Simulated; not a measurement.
# Pd4In12, a composed functional: a self-consistent calculation at fixed positions

Program: an electronic-structure code (development build), plane waves with its own PAW datasets. The cell is a known structure type with other elements put in, then strained and with its atoms displaced. It was generated, and needn't be a real material.

## Input

Lengths are in Å, energies in eV and positions fractional. Keys for the starting density, mixing and convergence are left out.

```yaml
crystal:
  lattice:
    - [0.070765, 6.408819, 0.050324]
    - [8.113568, -3.110347, -0.15294]
    - [0.096577, -0.050558, -6.680704]
  atoms:
    - { symbol: Pd, position: [0.078962, 0.161662, 0.987916] }
    - { symbol: Pd, position: [0.409665, 0.823889, 0.513913] }
    - { symbol: Pd, position: [0.91332, 0.822306, 0.006518] }
    - { symbol: Pd, position: [0.570182, 0.165862, 0.513795] }
    - { symbol: In, position: [0.49563, 0.336825, 0.829299] }
    - { symbol: In, position: [0.002938, 0.669624, 0.331186] }
    - { symbol: In, position: [0.840031, 0.336438, 0.180008] }
    - { symbol: In, position: [0.658983, 0.660346, 0.667233] }
    - { symbol: In, position: [0.515728, 0.678362, 0.170006] }
    - { symbol: In, position: [0.003632, 0.33467, 0.6711] }
    - { symbol: In, position: [0.157641, 0.663009, 0.818041] }
    - { symbol: In, position: [0.334146, 0.33438, 0.334034] }
    - { symbol: In, position: [0.186488, 0.99514, 0.664114] }
    - { symbol: In, position: [0.31907, 0.998222, 0.163256] }
    - { symbol: In, position: [0.831672, 0.002108, 0.336174] }
    - { symbol: In, position: [0.670324, 0.995246, 0.839538] }
kpoints:
  mp_grid: { grid: [3, 3, 3], shift: [0.0, 0.5, 0.0] }
magnetization:
  spin_polarized: false
scf:
  occupations: { method: gaussian, width: 0.0198 }
  lower_state_search: "off"
hamiltonian:
  pseudopotentials: { kind: paw }
  xc:
    exchange: { pbe: { weight: 1.0, kappa: 0.955, mu: 0.2286 } }
    correlation: lyp
basis:
  ecutwfc: 420
```

## Result

- Free energy: -95173.5220 eV per cell, -5948.3451 eV per atom (its zero depends on the PAW datasets)
- Energy extrapolated to zero smearing: -95173.5212 eV per cell
- Valence electrons: 228
- k-points at the start of the run: 14
- Spin: not polarised

Electrons near each atom are the smooth valence density's integral over a sphere (radii in Å: Pd 1.40, In 1.40). The spheres may overlap, only waves up to 11 Å⁻¹ are summed, and the values aren't ionic charges.

| Atom | Electrons |
|---|---|
| Pd 1 | 17.47 |
| Pd 2 | 17.51 |
| Pd 3 | 17.50 |
| Pd 4 | 17.48 |
| In 5 | 11.51 |
| In 6 | 11.53 |
| In 7 | 11.48 |
| In 8 | 11.53 |
| In 9 | 11.51 |
| In 10 | 11.51 |
| In 11 | 11.54 |
| In 12 | 11.49 |
| In 13 | 11.62 |
| In 14 | 11.56 |
| In 15 | 11.53 |
| In 16 | 11.57 |

Long-wave Fourier components of the smooth valence density, as its integral over the cell times exp(-iG·r), in electrons:

| h k l | d, Å | Re | Im |
|---|---|---|---|
| 0 1 0 | 8.145 | 32.1 | 2.50 |
| 0 0 1 | 6.678 | -1.56 | 3.54 |
| 1 0 0 | 6.010 | 0.04 | -1.83 |
| 1 -1 0 | 5.916 | 0.77 | -2.08 |
| 0 1 1 | 5.243 | 2.86 | 0.73 |
| 0 1 -1 | 5.089 | 0.29 | 0.41 |
| 1 -1 -1 | 4.486 | 32.9 | 3.10 |
| 1 0 -1 | 4.475 | 29.8 | 6.59 |
| 1 0 1 | 4.459 | 35.3 | 0.03 |
| 1 -1 1 | 4.373 | 31.7 | -2.06 |
| 1 1 0 | 4.190 | -2.02 | -1.51 |
| 1 -2 0 | 4.096 | -0.55 | 0.23 |
| 0 2 0 | 4.072 | -29.8 | -0.51 |
| 1 1 1 | 3.570 | 6.09 | -0.58 |

This state isn't known to be the ground state.
